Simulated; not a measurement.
# Ru2, r2SCAN: a self-consistent calculation at fixed positions

Program: an electronic-structure code (development build), plane waves with its own PAW datasets. The cell is a known structure type with other elements put in, then strained and with its atoms displaced. It was generated, and needn't be a real material.

## Input

Lengths are in Å, energies in eV and positions fractional. Keys for the starting density, mixing and convergence are left out.

```yaml
crystal:
  lattice:
    - [1.394714, 2.423431, 0.019352]
    - [-1.302003, 2.369904, 0.048001]
    - [-0.045238, 0.061403, 4.468994]
  atoms:
    - { symbol: Ru, position: [0.352252, 0.352319, 0.274672] }
    - { symbol: Ru, position: [0.709818, 0.705326, 0.762931] }
kpoints:
  mp_grid: { grid: [7, 8, 4], shift: [0.5, 0.5, 0.5] }
magnetization:
  spin_polarized: false
scf:
  occupations: { method: methfessel_paxton, width: 0.0218 }
  lower_state_search: "off"
hamiltonian:
  pseudopotentials: { kind: paw }
  xc: r2scan
basis:
  ecutwfc: 500
```

## Result

- Free energy: -11781.1674 eV per cell, -5890.5837 eV per atom (its zero depends on the PAW datasets)
- Energy extrapolated to zero smearing: -11781.1674 eV per cell
- Valence electrons: 32
- k-points at the start of the run: 112
- Spin: not polarised

Electrons near each atom are the smooth valence density's integral over a sphere (radii in Å: Ru 1.40). The spheres may overlap, only waves up to 11 Å⁻¹ are summed, and the values aren't ionic charges.

| Atom | Electrons |
|---|---|
| Ru 1 | 15.26 |
| Ru 2 | 15.26 |

Long-wave Fourier components of the smooth valence density, as its integral over the cell times exp(-iG·r), in electrons:

| h k l | d, Å | Re | Im |
|---|---|---|---|
| 0 0 1 | 4.467 | -0.92 | 0.11 |
| 1 1 0 | 2.395 | -8.56 | 3.38 |
| 1 0 0 | 2.389 | -6.32 | 1.25 |
| 0 1 0 | 2.310 | -6.23 | 1.14 |
| 0 0 2 | 2.233 | -13.2 | 3.17 |
| 1 1 1 | 2.136 | 9.10 | -4.90 |
| 1 0 -1 | 2.111 | 11.4 | -0.88 |
| 1 0 1 | 2.103 | -10.4 | 3.38 |
| 1 1 -1 | 2.086 | -9.07 | 2.39 |
| 0 1 1 | 2.079 | -10.2 | 3.15 |
| 0 1 -1 | 2.025 | 10.6 | -0.67 |
| 1 1 2 | 1.657 | 3.59 | -2.52 |
| 1 0 -2 | 1.636 | 2.82 | 0.12 |
| 0 1 2 | 1.632 | 3.60 | -1.60 |

This state isn't known to be the ground state.
